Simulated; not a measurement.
# NH3, PBE: a self-consistent calculation at fixed positions

Program: an electronic-structure code (development build), plane waves with its own PAW datasets. The system is an isolated atom, molecule or cluster in a periodic box.

## Input

Lengths are in Å, energies in eV and positions fractional. Keys for the starting density, mixing and convergence are left out.

```yaml
crystal:
  lattice:
    - [9.601378, 0.0, 0.0]
    - [0.0, 10.04284, 0.0]
    - [0.0, 0.0, 10.028905]
  atoms:
    - { symbol: "N", position: [0.447849492, 0.526920047, 0.4844077] }
    - { symbol: H, position: [0.456768058, 0.571837002, 0.571242091] }
    - { symbol: H, position: [0.552150508, 0.544464431, 0.428757909] }
    - { symbol: H, position: [0.456947456, 0.428162998, 0.502451394] }
kpoints:
  mp_grid: { grid: [1, 1, 1], shift: [0.0, 0.0, 0.0] }
magnetization:
  spin_polarized: false
scf:
  occupations: { method: fixed }
  lower_state_search: "off"
hamiltonian:
  pseudopotentials: { kind: paw }
  xc: pbe
basis:
  ecutwfc: 420
```

## Result

- Free energy: -432.2959 eV per cell, -108.0740 eV per atom (its zero depends on the PAW datasets)
- Valence electrons: 8
- k-points at the start of the run: 1
- Spin: not polarised

Electrons near each atom are the smooth valence density's integral over a sphere (radii in Å: N 1.02, H 0.66). The spheres may overlap, only waves up to 11 Å⁻¹ are summed, and the values aren't ionic charges.

| Atom | Electrons |
|---|---|
| N 1 | 5.34 |
| H 2 | 1.03 |
| H 3 | 0.75 |
| H 4 | 0.98 |

Long-wave Fourier components of the smooth valence density, as its integral over the cell times exp(-iG·r), in electrons:

| h k l | d, Å | Re | Im |
|---|---|---|---|
| 0 1 0 | 10.043 | -7.42 | 1.13 |
| 0 0 1 | 10.029 | -7.49 | -0.55 |
| 1 0 0 | 9.601 | -7.23 | -1.89 |
| 0 1 1 | 7.096 | 7.02 | -0.50 |
| 0 1 -1 | 7.096 | 6.89 | -1.55 |
| 1 1 0 | 6.940 | 6.95 | 0.75 |
| 1 -1 0 | 6.940 | 6.47 | 2.77 |
| 1 0 1 | 6.935 | 6.74 | 2.28 |
| 1 0 -1 | 6.935 | 6.80 | 1.33 |
| 1 1 1 | 5.707 | -6.54 | -1.20 |
| 1 1 -1 | 5.707 | -6.50 | -0.32 |
| 1 -1 1 | 5.707 | -5.99 | -3.08 |
| 1 -1 -1 | 5.707 | -6.16 | -2.12 |
| 0 2 0 | 5.021 | 5.93 | -1.94 |

This state isn't known to be the ground state.
